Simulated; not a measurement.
# Sb2Ag2Pd2, PBE: a self-consistent calculation at fixed positions

Program: an electronic-structure code (development build), plane waves with its own PAW datasets. The cell is a known structure type with other elements put in, at an estimated volume. It was generated, and needn't be a real material.

## Input

Lengths are in Å, energies in eV and positions fractional. Keys for the starting density, mixing and convergence are left out.

```yaml
crystal:
  lattice:
    - [4.446713, 0.0, 0.0]
    - [0.0, 4.446713, 0.0]
    - [0.0, 0.0, 6.93138]
  atoms:
    - { symbol: Sb, position: [0.25, 0.25, 0.7292] }
    - { symbol: Sb, position: [0.75, 0.75, 0.2708] }
    - { symbol: Ag, position: [0.75, 0.25, 0.0] }
    - { symbol: Ag, position: [0.25, 0.75, 0.0] }
    - { symbol: Pd, position: [0.25, 0.25, 0.333] }
    - { symbol: Pd, position: [0.75, 0.75, 0.667] }
kpoints:
  mp_grid: { grid: [4, 4, 3], shift: [0.0, 0.0, 0.5] }
magnetization:
  spin_polarized: false
scf:
  occupations: { method: fermi_dirac, width: 0.1473 }
  lower_state_search: "off"
hamiltonian:
  pseudopotentials: { kind: paw }
  xc: pbe
basis:
  ecutwfc: 420
```

## Result

- Free energy: -42095.7079 eV per cell, -7015.9513 eV per atom (its zero depends on the PAW datasets)
- Energy extrapolated to zero smearing: -42095.5837 eV per cell
- Valence electrons: 104
- k-points at the start of the run: 12
- Spin: not polarised

Electrons near each atom are the smooth valence density's integral over a sphere (radii in Å: Sb 1.40, Ag 1.40, Pd 1.40). The spheres may overlap, only waves up to 11 Å⁻¹ are summed, and the values aren't ionic charges.

| Atom | Electrons |
|---|---|
| Sb 1 | 12.97 |
| Sb 2 | 12.97 |
| Ag 3 | 18.00 |
| Ag 4 | 18.00 |
| Pd 5 | 17.02 |
| Pd 6 | 17.02 |

Long-wave Fourier components of the smooth valence density, as its integral over the cell times exp(-iG·r), in electrons:

| h k l | d, Å | Re | Im |
|---|---|---|---|
| 0 0 1 | 6.931 | 14.9 | 0.00 |
| 0 1 1 | 3.743 | -2.87 | 0.00 |
| 0 1 -1 | 3.743 | 2.87 | 0.00 |
| 1 0 1 | 3.743 | -2.87 | 0.00 |
| 1 0 -1 | 3.743 | 2.87 | 0.00 |
| 0 0 2 | 3.466 | -4.24 | 0.00 |
| 1 1 0 | 3.144 | -16.4 | 0.00 |
| 1 -1 0 | 3.144 | 16.4 | 0.00 |
| 1 1 1 | 2.863 | 37.7 | 0.00 |
| 1 1 -1 | 2.863 | 37.7 | 0.00 |
| 1 -1 1 | 2.863 | -37.7 | 0.00 |
| 1 -1 -1 | 2.863 | -37.7 | 0.00 |
| 0 1 2 | 2.733 | 14.4 | 0.00 |
| 0 1 -2 | 2.733 | -14.4 | 0.00 |

This state isn't known to be the ground state.
